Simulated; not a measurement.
# Y2O4Cu2, PBE: a self-consistent calculation at fixed positions

Program: an electronic-structure code (development build), plane waves with its own PAW datasets. The cell is strained, with displaced atoms. It was generated, and needn't be a real material.

## Input

Lengths are in Å, energies in eV and positions fractional. Keys for the starting density, mixing and convergence are left out.

```yaml
crystal:
  lattice:
    - [1.825584, 3.146399, -0.026059]
    - [-1.771541, 3.115198, 0.055162]
    - [-0.261724, 0.054143, 11.313068]
  atoms:
    - { symbol: "Y", position: [0.010799, 0.984355, 0.015245] }
    - { symbol: "Y", position: [0.035738, 0.970195, 0.512528] }
    - { symbol: O, position: [0.43174, 0.270738, 0.090996] }
    - { symbol: O, position: [0.602385, 0.645764, 0.605314] }
    - { symbol: O, position: [0.332191, 0.360835, 0.416204] }
    - { symbol: O, position: [0.695479, 0.647366, 0.902637] }
    - { symbol: Cu, position: [0.296359, 0.396727, 0.258324] }
    - { symbol: Cu, position: [0.672937, 0.625631, 0.767918] }
kpoints:
  mp_grid: { grid: [6, 6, 2], shift: [0.5, 0.5, 0.5] }
magnetization:
  spin_polarized: false
scf:
  occupations: { method: fermi_dirac }
  lower_state_search: "off"
hamiltonian:
  pseudopotentials: { kind: paw }
  xc: pbe
basis:
  ecutwfc: 420
```

## Result

- Free energy: -23224.4493 eV per cell, -2903.0562 eV per atom (its zero depends on the PAW datasets)
- Energy extrapolated to zero smearing: -23224.4491 eV per cell
- Valence electrons: 84
- k-points at the start of the run: 36
- Spin: not polarised

Electrons near each atom are the smooth valence density's integral over a sphere (radii in Å: Y 1.40, O 0.95, Cu 1.40). The spheres may overlap, only waves up to 11 Å⁻¹ are summed, and the values aren't ionic charges.

| Atom | Electrons |
|---|---|
| Y 1 | 9.02 |
| Y 2 | 9.04 |
| O 3 | 5.74 |
| O 4 | 5.75 |
| O 5 | 5.72 |
| O 6 | 5.94 |
| Cu 7 | 18.86 |
| Cu 8 | 20.08 |

Long-wave Fourier components of the smooth valence density, as the integral over the cell of the density times exp(-iG·r), in electrons:

| h k l | d, Å | Re | Im |
|---|---|---|---|
| 0 0 1 | 11.304 | 1.14 | 0.65 |
| 0 0 2 | 5.652 | -9.21 | 2.43 |
| 0 0 3 | 3.768 | -2.85 | -0.17 |
| 1 0 0 | 3.141 | -12.2 | -1.50 |
| 1 1 0 | 3.130 | -4.11 | 0.00 |
| 0 1 0 | 3.093 | -20.5 | 2.32 |
| 1 0 -1 | 3.054 | 33.6 | 8.63 |
| 1 1 1 | 3.025 | 34.8 | -0.66 |
| 0 1 1 | 3.018 | -26.0 | 0.31 |
| 1 1 -1 | 3.009 | -38.9 | -2.21 |
| 1 0 1 | 2.999 | -34.0 | 3.76 |
| 0 1 -1 | 2.950 | 28.7 | 0.65 |
| 0 0 4 | 2.826 | 23.8 | -11.4 |
| 1 0 -2 | 2.787 | 17.0 | -0.88 |

This state isn't known to be the ground state.
